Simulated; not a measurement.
# Zn2Au2, PBE: a self-consistent calculation at fixed positions

Program: an electronic-structure code (development build), plane waves with its own PAW datasets. The cell is a known structure type with other elements put in, then strained and with its atoms displaced. It was generated, and needn't be a real material.

## Input

Lengths are in Å, energies in eV and positions fractional. Keys for the starting density, mixing and convergence are left out.

```yaml
crystal:
  lattice:
    - [4.345134, -0.004632, 0.061268]
    - [-0.004632, 4.28273, 0.027826]
    - [0.05, 0.022709, 3.501211]
  atoms:
    - { symbol: Zn, position: [0.000785, 0.510539, 0.495484] }
    - { symbol: Zn, position: [0.500799, 0.997076, 0.486155] }
    - { symbol: Au, position: [0.986696, 0.995174, 0.987619] }
    - { symbol: Au, position: [0.490909, 0.514019, 0.000405] }
kpoints:
  mp_grid: { grid: [4, 4, 5], shift: [0.0, 0.5, 0.0] }
magnetization:
  spin_polarized: false
scf:
  occupations: { method: fermi_dirac }
  lower_state_search: "off"
hamiltonian:
  pseudopotentials: { kind: paw }
  xc: pbe
basis:
  ecutwfc: 420
```

## Result

- Free energy: -32937.5375 eV per cell, -8234.3844 eV per atom (its zero depends on the PAW datasets)
- Energy extrapolated to zero smearing: -32937.5179 eV per cell
- Valence electrons: 62
- k-points at the start of the run: 40
- Spin: not polarised

Electrons near each atom are the smooth valence density's integral over a sphere (radii in Å: Zn 1.40, Au 1.40). The spheres may overlap, only waves up to 11 Å⁻¹ are summed, and the values aren't ionic charges.

| Atom | Electrons |
|---|---|
| Zn 1 | 11.25 |
| Zn 2 | 11.25 |
| Au 3 | 17.83 |
| Au 4 | 17.83 |

Long-wave Fourier components of the smooth valence density, as its integral over the cell times exp(-iG·r), in electrons:

| h k l | d, Å | Re | Im |
|---|---|---|---|
| 1 0 0 | 4.344 | -0.03 | 0.39 |
| 0 1 0 | 4.282 | 0.07 | 2.59 |
| 0 0 1 | 3.500 | 8.22 | -0.06 |
| 1 -1 0 | 3.053 | 6.67 | 2.04 |
| 1 1 0 | 3.046 | 6.71 | 1.48 |
| 1 0 1 | 2.764 | -0.15 | 1.63 |
| 0 1 1 | 2.728 | 0.02 | 0.98 |
| 0 1 -1 | 2.693 | 0.01 | 0.19 |
| 1 0 -1 | 2.688 | -0.01 | -1.04 |
| 1 1 1 | 2.332 | 31.8 | 1.80 |
| 1 -1 1 | 2.313 | 31.5 | 3.48 |
| 1 -1 -1 | 2.289 | 31.2 | 0.51 |
| 1 1 -1 | 2.265 | 31.0 | -1.15 |
| 2 0 0 | 2.172 | 29.5 | 2.11 |

This state isn't known to be the ground state.
